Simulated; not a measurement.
# Ta3B4, revPBE: a self-consistent calculation at fixed positions

Program: an electronic-structure code (development build), plane waves with its own PAW datasets. The cell is strained, with displaced atoms. It was generated, and needn't be a real material.

## Input

Lengths are in Å, energies in eV and positions fractional. Keys for the starting density, mixing and convergence are left out.

```yaml
crystal:
  lattice:
    - [-0.028534, -0.035304, 3.105197]
    - [3.306696, 0.039873, -0.029993]
    - [1.752451, 7.035976, -1.646549]
  atoms:
    - { symbol: Ta, position: [0.50964, 0.027027, 5.9e-05] }
    - { symbol: B, position: [0.356902, 0.640017, 0.742112] }
    - { symbol: B, position: [0.639692, 0.373875, 0.258848] }
    - { symbol: Ta, position: [0.150178, 0.814277, 0.352925] }
    - { symbol: Ta, position: [0.80642, 0.172899, 0.652058] }
    - { symbol: B, position: [0.962892, 0.537708, 0.900353] }
    - { symbol: B, position: [0.067671, 0.448719, 0.107955] }
kpoints:
  mp_grid: { grid: [6, 6, 3], shift: [0.5, 0.5, 0.5] }
magnetization:
  spin_polarized: false
scf:
  occupations: { method: fermi_dirac }
  lower_state_search: "off"
hamiltonian:
  pseudopotentials: { kind: paw }
  xc: revpbe
basis:
  ecutwfc: 420
```

## Result

- Free energy: -30453.9739 eV per cell, -4350.5677 eV per atom (its zero depends on the PAW datasets)
- Energy extrapolated to zero smearing: -30453.9375 eV per cell
- Valence electrons: 51
- k-points at the start of the run: 54
- Spin: not polarised

Electrons near each atom are the smooth valence density's integral over a sphere (radii in Å: Ta 1.40, B 1.15). The spheres may overlap, only waves up to 11 Å⁻¹ are summed, and the values aren't ionic charges.

| Atom | Electrons |
|---|---|
| Ta 1 | 11.82 |
| B 2 | 3.24 |
| B 3 | 3.26 |
| Ta 4 | 11.52 |
| Ta 5 | 11.52 |
| B 6 | 3.80 |
| B 7 | 3.80 |

Long-wave Fourier components of the smooth valence density, as the integral over the cell of the density times exp(-iG·r), in electrons:

| h k l | d, Å | Re | Im |
|---|---|---|---|
| 0 0 1 | 6.995 | 1.81 | 0.10 |
| 0 0 2 | 3.498 | 0.51 | 0.12 |
| 0 1 1 | 3.234 | 8.78 | -1.02 |
| 0 1 0 | 3.200 | 8.05 | -1.02 |
| 1 0 -1 | 3.045 | -0.30 | 1.07 |
| 1 0 0 | 3.016 | 0.56 | 0.98 |
| 0 1 2 | 2.728 | -5.31 | -1.22 |
| 0 1 -1 | 2.667 | -5.15 | -1.81 |
| 1 0 -2 | 2.611 | -13.2 | -1.53 |
| 1 0 1 | 2.558 | -12.7 | -1.10 |
| 0 0 3 | 2.332 | 13.0 | -0.36 |
| 1 -1 -1 | 2.283 | 4.19 | 0.80 |
| 1 1 0 | 2.243 | 4.03 | 2.52 |
| 1 -1 -2 | 2.192 | -9.98 | -0.94 |

This state isn't known to be the ground state.
